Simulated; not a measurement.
# PrIn3Ti, PBE +U: a self-consistent calculation at fixed positions

Program: an electronic-structure code (development build), plane waves with its own PAW datasets. The cell is a known structure type with other elements put in, at an estimated volume. It was generated, and needn't be a real material.

## Input

Lengths are in Å, energies in eV and positions fractional. Keys for the starting density, mixing and convergence are left out.

```yaml
crystal:
  lattice:
    - [0.0, 4.6501194, 0.0]
    - [4.6501194, 0.0, 0.0]
    - [2.3250597, 2.3250597, -6.26147333]
  atoms:
    - { symbol: Pr, position: [0.0, 0.0, 0.0], spin: 2.0 }
    - { symbol: In, position: [0.6108, 0.6108, 0.7784] }
    - { symbol: In, position: [0.3892, 0.3892, 0.2216] }
    - { symbol: In, position: [0.75, 0.25, 0.5] }
    - { symbol: Ti, position: [0.25, 0.75, 0.5], spin: 1.0 }
kpoints:
  mp_grid: { grid: [4, 4, 3], shift: [0.0, 0.0, 0.5] }
magnetization:
  spin_polarized: true
scf:
  occupations: { method: fermi_dirac, width: 0.0768 }
hamiltonian:
  pseudopotentials: { kind: paw }
  xc: pbe
  hubbard:
    projectors: all-electron-ortho-atomic
    sites:
      - { species: Pr, l: f, u: 6.09, j: 0.41 }
      - { species: Ti, l: d, u: 3.37, j: 0.61 }
basis:
  ecutwfc: 420
```

## Result

- Free energy: -26226.2401 eV per cell, -5245.2480 eV per atom (its zero depends on the PAW datasets)
- Energy extrapolated to zero smearing: -26226.2195 eV per cell
- Valence electrons: 64
- k-points at the start of the run: 26 (the crystal's symmetry wasn't imposed)
- Spin: collinear
- Total spin moment of the cell: about 4.7 μB

Electrons near each atom are the smooth valence density's integral over a sphere (radii in Å: Pr 1.40, In 1.40, Ti 1.40). The spheres may overlap, only waves up to 11 Å⁻¹ are summed, and the values aren't ionic charges. The spin moments are the program's own, from other spheres that don't overlap.

| Atom | Electrons | Spin moment, μB |
|---|---|---|
| Pr 1 | 10.25 | 2.17 |
| In 2 | 11.61 | 0.01 |
| In 3 | 11.61 | 0.01 |
| In 4 | 11.51 | -0.01 |
| Ti 5 | 10.65 | 1.81 |

Long-wave Fourier components of the smooth valence density, as its integral over the cell times exp(-iG·r), in electrons:

| h k l | d, Å | Re | Im |
|---|---|---|---|
| 0 0 1 | 6.261 | -7.39 | 0.00 |
| 0 1 0 | 4.359 | -6.79 | -0.54 |
| 0 1 1 | 4.359 | -6.79 | 0.54 |
| 1 0 0 | 4.359 | -6.78 | 0.54 |
| 1 0 1 | 4.359 | -6.79 | -0.54 |
| 1 1 1 | 3.288 | 6.52 | 0.00 |
| 1 -1 0 | 3.288 | 6.52 | 0.01 |
| 0 0 2 | 3.131 | 6.45 | 0.00 |
| 0 1 2 | 3.106 | 13.5 | -0.36 |
| 0 1 -1 | 3.106 | 13.5 | 0.37 |
| 1 0 2 | 3.106 | 13.5 | 0.36 |
| 1 0 -1 | 3.106 | 13.5 | -0.36 |
| 1 1 0 | 2.911 | 22.3 | 0.00 |
| 1 1 2 | 2.911 | 22.3 | 0.00 |

This state isn't known to be the ground state. An open f shell has many self-consistent states, and a run often ends in a higher one.
